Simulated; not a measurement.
# Mg2Cl4O4H8, r2SCAN: a self-consistent calculation at fixed positions

Program: an electronic-structure code (development build), plane waves with its own PAW datasets. The cell is disordered. It was generated, and needn't be a real material.

## Input

Lengths are in Å, energies in eV and positions fractional. Keys for the starting density, mixing and convergence are left out.

```yaml
crystal:
  lattice:
    - [6.369663, -0.164151, 0.380837]
    - [-0.124349, 5.874135, -0.303292]
    - [-0.404647, -0.03406, 6.254731]
  atoms:
    - { symbol: Mg, position: [0.379235, 0.655061, 0.843412] }
    - { symbol: Mg, position: [0.645615, 0.364578, 0.463912] }
    - { symbol: Cl, position: [0.21455, 0.173213, 0.905836] }
    - { symbol: Cl, position: [0.792468, 0.274587, 0.91677] }
    - { symbol: Cl, position: [0.70271, 0.880651, 0.563944] }
    - { symbol: Cl, position: [0.11147, 0.879555, 0.219086] }
    - { symbol: O, position: [0.016703, 0.291259, 0.234259] }
    - { symbol: O, position: [0.467334, 0.739152, 0.274892] }
    - { symbol: O, position: [0.035766, 0.844341, 0.719342] }
    - { symbol: O, position: [0.023884, 0.145336, 0.542016] }
    - { symbol: H, position: [0.539938, 0.425704, 0.102547] }
    - { symbol: H, position: [0.881881, 0.569453, 0.739471] }
    - { symbol: H, position: [0.957585, 0.611845, 0.998887] }
    - { symbol: H, position: [0.300545, 0.226098, 0.294578] }
    - { symbol: H, position: [0.582618, 0.993862, 0.001257] }
    - { symbol: H, position: [0.966921, 0.614993, 0.40853] }
    - { symbol: H, position: [0.265679, 0.472224, 0.183311] }
    - { symbol: H, position: [0.864527, 0.916863, 0.962338] }
kpoints:
  mp_grid: { grid: [3, 3, 3], shift: [0.0, 0.5, 0.0] }
magnetization:
  spin_polarized: false
scf:
  occupations: { method: fermi_dirac }
  lower_state_search: "off"
hamiltonian:
  pseudopotentials: { kind: paw }
  xc: r2scan
basis:
  ecutwfc: 500
```

## Result

- Free energy: -10559.7996 eV per cell, -586.6555 eV per atom (its zero depends on the PAW datasets)
- Energy extrapolated to zero smearing: -10559.6803 eV per cell
- Valence electrons: 80
- k-points at the start of the run: 14
- Spin: not polarised

Electrons near each atom are the smooth valence density's integral over a sphere (radii in Å: Mg 1.40, Cl 1.28, O 0.95, H 0.66). The spheres may overlap, only waves up to 11 Å⁻¹ are summed, and the values aren't ionic charges.

| Atom | Electrons |
|---|---|
| Mg 1 | 8.42 |
| Mg 2 | 8.43 |
| Cl 3 | 6.08 |
| Cl 4 | 6.03 |
| Cl 5 | 6.05 |
| Cl 6 | 5.99 |
| O 7 | 5.28 |
| O 8 | 5.28 |
| O 9 | 5.30 |
| O 10 | 5.22 |
| H 11 | 0.45 |
| H 12 | 0.44 |
| H 13 | 0.40 |
| H 14 | 0.43 |
| H 15 | 0.45 |
| H 16 | 0.39 |
| H 17 | 0.38 |
| H 18 | 0.38 |

Long-wave Fourier components of the smooth valence density, as its integral over the cell times exp(-iG·r), in electrons:

| h k l | d, Å | Re | Im |
|---|---|---|---|
| 1 0 0 | 6.375 | 6.06 | -0.59 |
| 0 0 1 | 6.258 | -2.20 | 2.26 |
| 0 1 0 | 5.867 | 2.71 | -1.31 |
| 1 0 -1 | 4.483 | 1.08 | -12.7 |
| 1 0 1 | 4.449 | -0.52 | -11.5 |
| 1 -1 0 | 4.429 | 4.27 | 6.54 |
| 0 1 -1 | 4.404 | 1.85 | -1.31 |
| 1 1 0 | 4.213 | 19.9 | -13.0 |
| 0 1 1 | 4.166 | -5.94 | 3.71 |
| 1 -1 1 | 3.680 | -4.13 | 6.82 |
| 1 1 -1 | 3.570 | 5.67 | -4.23 |
| 1 -1 -1 | 3.554 | -4.83 | 1.42 |
| 1 1 1 | 3.424 | -8.67 | 2.38 |
| 2 0 0 | 3.188 | 7.28 | -6.38 |

This state isn't known to be the ground state.
